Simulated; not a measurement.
# SiCaO4Li2, PBE: a self-consistent calculation at fixed positions

Program: an electronic-structure code (development build), plane waves with its own PAW datasets. The cell is strained, with displaced atoms. It was generated, and needn't be a real material.

## Input

Lengths are in Å, energies in eV and positions fractional. Keys for the starting density, mixing and convergence are left out.

```yaml
crystal:
  lattice:
    - [-2.599711, 2.584442, 3.305617]
    - [2.600096, -2.630631, 3.341858]
    - [2.573785, 2.604705, -3.341558]
  atoms:
    - { symbol: Si, position: [0.027711, 0.024187, 0.043173] }
    - { symbol: Ca, position: [0.488222, 0.503964, 0.990185] }
    - { symbol: O, position: [0.340362, 0.340458, 0.373912] }
    - { symbol: O, position: [0.658114, 0.074651, 0.969972] }
    - { symbol: O, position: [0.966255, 0.967421, 0.647574] }
    - { symbol: O, position: [0.047115, 0.653057, 0.015529] }
    - { symbol: Li, position: [0.781678, 0.297553, 0.533312] }
    - { symbol: Li, position: [0.268981, 0.735257, 0.482007] }
kpoints:
  mp_grid: { grid: [5, 5, 5], shift: [0.0, 0.0, 0.0] }
magnetization:
  spin_polarized: false
scf:
  occupations: { method: fermi_dirac }
  lower_state_search: "off"
hamiltonian:
  pseudopotentials: { kind: paw }
  xc: pbe
basis:
  ecutwfc: 420
```

## Result

- Free energy: -5142.1648 eV per cell, -642.7706 eV per atom (its zero depends on the PAW datasets)
- Energy extrapolated to zero smearing: -5142.1648 eV per cell
- Valence electrons: 44
- k-points at the start of the run: 63
- Spin: not polarised

Electrons near each atom are the smooth valence density's integral over a sphere (radii in Å: Si 1.40, Ca 1.40, O 0.95, Li 1.40). The spheres may overlap, only waves up to 11 Å⁻¹ are summed, and the values aren't ionic charges.

| Atom | Electrons |
|---|---|
| Si 1 | 6.23 |
| Ca 2 | 8.45 |
| O 3 | 5.89 |
| O 4 | 5.73 |
| O 5 | 5.74 |
| O 6 | 5.74 |
| Li 7 | 3.46 |
| Li 8 | 3.80 |

Long-wave Fourier components of the smooth valence density, as the integral over the cell of the density times exp(-iG·r), in electrons:

| h k l | d, Å | Re | Im |
|---|---|---|---|
| 0 1 -1 | 4.118 | -1.37 | -2.19 |
| 0 1 0 | 4.083 | -1.98 | -1.43 |
| 1 0 -1 | 4.083 | 1.47 | 0.17 |
| 1 0 0 | 4.063 | -0.51 | -1.27 |
| 1 -1 0 | 3.682 | 5.63 | 0.27 |
| 0 0 1 | 3.645 | 7.24 | 1.15 |
| 1 1 -1 | 3.324 | -0.98 | 0.65 |
| 1 -1 1 | 2.594 | -3.82 | -0.22 |
| 1 -1 -1 | 2.587 | -2.60 | -0.22 |
| 0 2 -1 | 2.479 | 6.86 | -16.0 |
| 1 1 -2 | 2.468 | 8.70 | 11.0 |
| 2 0 -1 | 2.455 | 7.38 | -13.1 |
| 1 1 0 | 2.444 | 8.49 | 11.9 |
| 1 -2 1 | 2.206 | -5.79 | 4.62 |

This state isn't known to be the ground state.
